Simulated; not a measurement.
# Gd2Mo2C3, PBE: a self-consistent calculation at fixed positions

Program: an electronic-structure code (development build), plane waves with its own PAW datasets. The cell is strained, with displaced atoms. It was generated, and needn't be a real material.

## Input

Lengths are in Å, energies in eV and positions fractional. Keys for the starting density, mixing and convergence are left out.

```yaml
crystal:
  lattice:
    - [0.00531, 3.429297, 0.008895]
    - [6.060453, -1.705262, -0.001228]
    - [2.304951, -0.010452, -5.316973]
  atoms:
    - { symbol: Gd, position: [0.422128, 0.752302, 0.821227] }
    - { symbol: Gd, position: [0.535515, 0.170619, 0.199335] }
    - { symbol: Mo, position: [0.204056, 0.323682, 0.652413] }
    - { symbol: Mo, position: [0.851748, 0.671418, 0.357902] }
    - { symbol: C, position: [0.220217, 0.541429, 0.231907] }
    - { symbol: C, position: [0.73778, 0.489984, 0.734009] }
    - { symbol: C, position: [0.985367, 0.992816, 0.035233] }
kpoints:
  mp_grid: { grid: [6, 3, 4], shift: [0.5, 0.0, 0.5] }
magnetization:
  spin_polarized: false
scf:
  occupations: { method: fermi_dirac }
  lower_state_search: "off"
hamiltonian:
  pseudopotentials: { kind: paw }
  xc: pbe
basis:
  ecutwfc: 420
```

## Result

- Free energy: -29315.3962 eV per cell, -4187.9137 eV per atom (its zero depends on the PAW datasets)
- Energy extrapolated to zero smearing: -29314.6353 eV per cell
- Valence electrons: 76
- k-points at the start of the run: 36
- Spin: not polarised

Electrons near each atom are the smooth valence density's integral over a sphere (radii in Å: Gd 1.40, Mo 1.40, C 1.06). The spheres may overlap, only waves up to 11 Å⁻¹ are summed, and the values aren't ionic charges.

| Atom | Electrons |
|---|---|
| Gd 1 | 16.02 |
| Gd 2 | 15.95 |
| Mo 3 | 12.82 |
| Mo 4 | 13.18 |
| C 5 | 3.86 |
| C 6 | 3.97 |
| C 7 | 3.69 |

Long-wave Fourier components of the smooth valence density, as its integral over the cell times exp(-iG·r), in electrons:

| h k l | d, Å | Re | Im |
|---|---|---|---|
| 0 1 0 | 5.564 | -6.62 | 2.50 |
| 0 0 1 | 5.318 | 0.81 | -1.01 |
| 0 1 1 | 4.950 | 3.40 | -5.05 |
| 1 0 0 | 3.282 | -10.7 | -3.91 |
| 1 -1 0 | 3.273 | -1.67 | -0.64 |
| 0 1 -1 | 3.253 | 15.7 | 7.30 |
| 0 2 1 | 3.003 | -18.9 | -6.89 |
| 1 -1 -1 | 2.952 | 13.3 | -1.07 |
| 1 0 1 | 2.944 | 3.72 | -2.92 |
| 0 1 2 | 2.886 | -21.2 | -1.83 |
| 0 2 0 | 2.782 | -16.9 | -8.86 |
| 1 0 -1 | 2.663 | -19.5 | 0.16 |
| 0 0 2 | 2.659 | -19.2 | 0.16 |
| 1 -1 1 | 2.647 | -25.3 | 7.16 |

This state isn't known to be the ground state.
